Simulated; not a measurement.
# Eu2Se2, r2SCAN50: a self-consistent calculation at fixed positions

Program: an electronic-structure code (development build), plane waves with its own PAW datasets. The cell is a crystal's, with a point defect. It was generated, and needn't be a real material.

## Input

Lengths are in Å, energies in eV and positions fractional. Keys for the starting density, mixing and convergence are left out.

```yaml
crystal:
  lattice:
    - [-3.100782, 0.000661, 3.102676]
    - [3.09969, -0.003027, 3.101585]
    - [-0.003688, 6.203122, -0.002366]
  atoms:
    - { symbol: Eu, position: [0.051754, 0.004024, 0.988572], spin: 7.0 }
    - { symbol: Se, position: [0.463324, 0.512084, 0.571414], spin: 0.0 }
    - { symbol: Eu, position: [0.049949, 0.035214, 0.509386], spin: 7.0 }
    - { symbol: Se, position: [0.454022, 0.512445, 0.968853], spin: 0.0 }
kpoints:
  mp_grid: { grid: [4, 4, 3], shift: [0, 0, 0] }
magnetization:
  spin_polarized: true
scf:
  occupations: { method: fermi_dirac }
hamiltonian:
  pseudopotentials: { kind: paw }
  xc: r2scan50
basis:
  ecutwfc: 500
```

## Result

- Free energy: -28508.6217 eV per cell, -7127.1554 eV per atom (its zero depends on the PAW datasets)
- Energy extrapolated to zero smearing: -28508.6213 eV per cell
- Valence electrons: 66
- k-points at the start of the run: 26
- Spin: collinear
- Total spin moment of the cell: about 14.7 μB

Electrons near each atom are the smooth valence density's integral over a sphere (radii in Å: Eu 1.40, Se 1.40). The spheres may overlap, only waves up to 11 Å⁻¹ are summed, and the values aren't ionic charges. The spin moments are the program's own, from other spheres that don't overlap.

| Atom | Electrons | Spin moment, μB |
|---|---|---|
| Eu 1 | 14.98 | 7.06 |
| Se 2 | 15.16 | -0.11 |
| Eu 3 | 14.96 | 7.06 |
| Se 4 | 15.17 | -0.12 |

Long-wave Fourier components of the smooth valence density, as the integral over the cell of the density times exp(-iG·r), in electrons:

| h k l | d, Å | Re | Im |
|---|---|---|---|
| 0 0 1 | 6.203 | 1.15 | 10.9 |
| 1 0 0 | 4.386 | -1.64 | -14.9 |
| 0 1 0 | 4.385 | -1.51 | -1.05 |
| 0 1 -1 | 3.583 | -0.29 | 8.35 |
| 1 0 1 | 3.582 | 1.48 | -6.90 |
| 1 0 -1 | 3.581 | -3.07 | 4.88 |
| 0 1 1 | 3.578 | -1.10 | -3.79 |
| 1 1 0 | 3.102 | 40.1 | -4.60 |
| 0 0 2 | 3.102 | 37.5 | -4.27 |
| 1 -1 0 | 3.100 | 40.8 | 3.42 |
| 1 1 -1 | 2.775 | 2.06 | -5.27 |
| 1 -1 1 | 2.775 | -1.67 | 6.30 |
| 1 1 1 | 2.774 | 0.79 | 9.69 |
| 1 -1 -1 | 2.772 | 2.04 | -8.33 |

This state isn't known to be the ground state.
